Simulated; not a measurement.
# Cl2Si, HSE06: a self-consistent calculation at fixed positions

Program: an electronic-structure code (development build), plane waves with its own PAW datasets. The cell is a known structure type with other elements put in, then strained and with its atoms displaced. It was generated, and needn't be a real material.

## Input

Lengths are in Å, energies in eV and positions fractional. Keys for the starting density, mixing and convergence are left out.

```yaml
crystal:
  lattice:
    - [1.868479, 3.051724, 0.046641]
    - [-1.879638, 3.058167, 0.003309]
    - [0.074392, -1.989592, 5.689663]
  atoms:
    - { symbol: Cl, position: [0.136078, 0.284184, 0.764224] }
    - { symbol: Cl, position: [0.717599, 0.714776, 0.190277] }
    - { symbol: Si, position: [0.947663, 0.000694, 0.003403] }
kpoints:
  mp_grid: { grid: [4, 4, 2], shift: [0, 0, 0] }
magnetization:
  spin_polarized: false
scf:
  occupations: { method: fermi_dirac }
hamiltonian:
  pseudopotentials: { kind: paw }
  xc: hse06
basis:
  ecutwfc: 420
```

## Result

The hybrid ran on the mesh above. Its free energy and density were then corrected to a 6×6×3 mesh, by adding the change that a PBE run showed between the two meshes.

- Free energy: -2796.6415 eV per cell, -932.2138 eV per atom (its zero depends on the PAW datasets)
- Valence electrons: 18
- k-points at the start of the run: 20
- Spin: not polarised

Electrons near each atom are the smooth valence density's integral over a sphere (radii in Å: Cl 1.28, Si 1.40). The spheres may overlap, only waves up to 11 Å⁻¹ are summed, and the values aren't ionic charges.

| Atom | Electrons |
|---|---|
| Cl 1 | 6.31 |
| Cl 2 | 6.41 |
| Si 3 | 3.33 |

Long-wave Fourier components of the smooth valence density, as its integral over the cell times exp(-iG·r), in electrons:

| h k l | d, Å | Re | Im |
|---|---|---|---|
| 0 0 1 | 5.705 | 5.26 | 0.38 |
| 1 0 0 | 3.151 | 2.76 | 1.19 |
| 0 1 0 | 3.139 | -0.51 | -0.02 |
| 0 1 -1 | 3.009 | -5.98 | 1.00 |
| 1 1 -1 | 2.999 | -0.87 | -0.28 |
| 1 0 -1 | 2.960 | -4.84 | -1.56 |
| 1 1 0 | 2.892 | -5.09 | -2.68 |
| 0 0 2 | 2.852 | -4.63 | -1.67 |
| 1 0 1 | 2.593 | 5.19 | 3.32 |
| 0 1 1 | 2.548 | 5.33 | 0.67 |
| 1 1 -2 | 2.467 | 4.75 | 0.94 |
| 0 1 -2 | 2.351 | -0.72 | 0.34 |
| 1 0 -2 | 2.300 | -2.48 | -0.38 |
| 1 1 1 | 2.298 | -0.38 | -0.40 |

This state isn't known to be the ground state.
